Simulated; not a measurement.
# La2Br2, a composed functional: a self-consistent calculation at fixed positions

Program: an electronic-structure code (development build), plane waves with its own PAW datasets. The cell is a known structure type with other elements put in, at an estimated volume. It was generated, and needn't be a real material.

## Input

Lengths are in Å, energies in eV and positions fractional. Keys for the starting density, mixing and convergence are left out.

```yaml
crystal:
  lattice:
    - [4.207186, 0.0, 0.0]
    - [-2.103593, 3.643534, 0.0]
    - [-2.103593, 1.214511, 9.433168]
  atoms:
    - { symbol: La, position: [0.22101, 0.77899, 0.66303] }
    - { symbol: La, position: [0.77899, 0.22101, 0.33697] }
    - { symbol: Br, position: [0.3843, 0.6157, 0.1529] }
    - { symbol: Br, position: [0.6157, 0.3843, 0.8471] }
kpoints:
  mp_grid: { grid: [5, 5, 2], shift: [0.0, 0.0, 0.0] }
magnetization:
  spin_polarized: false
scf:
  occupations: { method: fermi_dirac, width: 0.0161 }
  lower_state_search: "off"
hamiltonian:
  pseudopotentials: { kind: paw }
  xc: { exchange: r2scan, correlation: pbesol }
basis:
  ecutwfc: 500
```

## Result

- Free energy: -18153.4807 eV per cell, -4538.3702 eV per atom (its zero depends on the PAW datasets)
- Energy extrapolated to zero smearing: -18153.4797 eV per cell
- Valence electrons: 36
- k-points at the start of the run: 18
- Spin: not polarised

Electrons near each atom are the smooth valence density's integral over a sphere (radii in Å: La 1.40, Br 1.40). The spheres may overlap, only waves up to 11 Å⁻¹ are summed, and the values aren't ionic charges.

| Atom | Electrons |
|---|---|
| La 1 | 8.14 |
| La 2 | 8.14 |
| Br 3 | 6.20 |
| Br 4 | 6.20 |

Long-wave Fourier components of the smooth valence density, as its integral over the cell times exp(-iG·r), in electrons:

| h k l | d, Å | Re | Im |
|---|---|---|---|
| 0 0 1 | 9.433 | -2.80 | 0.00 |
| 0 0 2 | 4.717 | -9.44 | 0.00 |
| 0 1 0 | 3.614 | -3.91 | 0.00 |
| 1 0 0 | 3.614 | -3.91 | 0.00 |
| 1 -1 -1 | 3.614 | -3.91 | 0.00 |
| 1 0 -1 | 3.528 | -8.42 | 0.00 |
| 1 -1 0 | 3.528 | -8.42 | 0.00 |
| 0 1 1 | 3.528 | -8.42 | 0.00 |
| 0 1 -1 | 3.239 | 0.26 | 0.00 |
| 1 0 1 | 3.239 | 0.26 | 0.00 |
| 1 -1 -2 | 3.239 | 0.26 | 0.00 |
| 0 0 3 | 3.144 | 2.41 | 0.00 |
| 0 1 2 | 3.064 | 11.7 | 0.00 |
| 1 0 -2 | 3.064 | 11.7 | 0.00 |

This state isn't known to be the ground state.
